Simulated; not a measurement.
# TmSi2Ru2, r2SCAN: a self-consistent calculation at fixed positions

Program: an electronic-structure code (development build), plane waves with its own PAW datasets. The cell matches entry 1538177 of the Crystallography Open Database, at 1.011 times its volume per atom.

## Input

Lengths are in Å, energies in eV and positions fractional. Keys for the starting density, mixing and convergence are left out.

```yaml
crystal:
  lattice:
    - [0.0, 4.158179, 0.0]
    - [4.158179, 0.0, 0.0]
    - [2.079089, 2.079089, -4.75229]
  atoms:
    - { symbol: Tm, position: [0.0, 0.0, 0.0] }
    - { symbol: Si, position: [0.375, 0.375, 0.25] }
    - { symbol: Si, position: [0.625, 0.625, 0.75] }
    - { symbol: Ru, position: [0.75, 0.25, 0.5] }
    - { symbol: Ru, position: [0.25, 0.75, 0.5] }
kpoints:
  mp_grid: { grid: [5, 5, 4], shift: [0.0, 0.0, 0.0] }
magnetization:
  spin_polarized: false
scf:
  occupations: { method: tetrahedron }
  lower_state_search: standard
hamiltonian:
  pseudopotentials: { kind: paw }
  xc: r2scan
basis:
  ecutwfc: 500
```

## Result

- Free energy: -25985.6199 eV per cell, -5197.1240 eV per atom (its zero depends on the PAW datasets)
- Valence electrons: 63
- k-points at the start of the run: 33
- Spin: not polarised

Electrons near each atom are the smooth valence density's integral over a sphere (radii in Å: Tm 1.40, Si 1.40, Ru 1.40). The spheres may overlap, only waves up to 11 Å⁻¹ are summed, and the values aren't ionic charges.

| Atom | Electrons |
|---|---|
| Tm 1 | 20.84 |
| Si 2 | 4.04 |
| Si 3 | 4.04 |
| Ru 4 | 15.49 |
| Ru 5 | 15.49 |

Long-wave Fourier components of the smooth valence density, as its integral over the cell times exp(-iG·r), in electrons:

| h k l | d, Å | Re | Im |
|---|---|---|---|
| 0 0 1 | 4.752 | -6.79 | 0.00 |
| 0 1 0 | 3.810 | 15.1 | 0.00 |
| 0 1 1 | 3.810 | 15.2 | 0.00 |
| 1 0 0 | 3.810 | 15.1 | 0.00 |
| 1 0 1 | 3.810 | 15.2 | 0.00 |
| 1 1 1 | 2.940 | -1.38 | 0.00 |
| 1 -1 0 | 2.940 | -1.38 | 0.00 |
| 0 1 2 | 2.520 | 14.9 | 0.00 |
| 0 1 -1 | 2.520 | 14.9 | 0.00 |
| 1 0 2 | 2.520 | 14.9 | 0.00 |
| 1 0 -1 | 2.520 | 14.9 | 0.00 |
| 1 1 0 | 2.500 | 29.9 | 0.00 |
| 1 1 2 | 2.500 | 29.9 | 0.00 |
| 1 -1 1 | 2.500 | 29.9 | 0.00 |

This state isn't known to be the ground state.
